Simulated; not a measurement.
# LaAs2, PBE +U: a self-consistent calculation at fixed positions

Program: an electronic-structure code (development build), plane waves with its own PAW datasets. The cell is a known structure type with other elements put in, at an estimated volume. It was generated, and needn't be a real material.

## Input

Lengths are in Å, energies in eV and positions fractional. Keys for the starting density, mixing and convergence are left out.

```yaml
crystal:
  lattice:
    - [2.09961, 3.636629, 0.0]
    - [-2.09961, 3.636629, 0.0]
    - [0.0, 0.0, 4.820907]
  atoms:
    - { symbol: La, position: [0.0, 0.0, 0.0] }
    - { symbol: As, position: [0.3333, 0.3334, 0.5] }
    - { symbol: As, position: [0.6666, 0.6667, 0.5] }
kpoints:
  mp_grid: { grid: [5, 5, 4], shift: [0.0, 0.0, 0.5] }
magnetization:
  spin_polarized: false
scf:
  occupations: { method: fermi_dirac, width: 0.082 }
  lower_state_search: "off"
hamiltonian:
  pseudopotentials: { kind: paw }
  xc: pbe
  hubbard:
    projectors: all-electron-ortho-atomic
    sites: [{ species: La, l: d, u_eff: 7.28 }]
basis:
  ecutwfc: 420
```

## Result

- Free energy: -15958.7702 eV per cell, -5319.5901 eV per atom (its zero depends on the PAW datasets)
- Energy extrapolated to zero smearing: -15958.7404 eV per cell
- Valence electrons: 41
- k-points at the start of the run: 18
- Spin: not polarised

Electrons near each atom are the smooth valence density's integral over a sphere (radii in Å: La 1.40, As 1.40). The spheres may overlap, only waves up to 11 Å⁻¹ are summed, and the values aren't ionic charges.

| Atom | Electrons |
|---|---|
| La 1 | 8.06 |
| As 2 | 14.40 |
| As 3 | 14.40 |

Eigenvalues of the Hubbard occupation matrices (for one spin):

- La 1 5d: 0.12 0.12 0.12 0.12 0.15

Long-wave Fourier components of the smooth valence density, as its integral over the cell times exp(-iG·r), in electrons:

| h k l | d, Å | Re | Im |
|---|---|---|---|
| 0 0 1 | 4.821 | -18.4 | 0.00 |
| 0 1 0 | 3.637 | -6.07 | 0.00 |
| 1 0 0 | 3.637 | -6.07 | 0.00 |
| 1 1 0 | 3.637 | -6.06 | 0.00 |
| 0 1 1 | 2.903 | 13.7 | 0.00 |
| 0 1 -1 | 2.903 | 13.7 | 0.00 |
| 1 0 1 | 2.903 | 13.7 | 0.00 |
| 1 0 -1 | 2.903 | 13.7 | 0.00 |
| 1 1 1 | 2.903 | 13.7 | 0.00 |
| 1 1 -1 | 2.903 | 13.7 | 0.00 |
| 0 0 2 | 2.410 | 19.4 | 0.00 |
| 1 -1 0 | 2.100 | 17.0 | 0.01 |
| 1 2 0 | 2.100 | 17.0 | 0.00 |
| 2 1 0 | 2.100 | 17.0 | 0.00 |

This state isn't known to be the ground state.
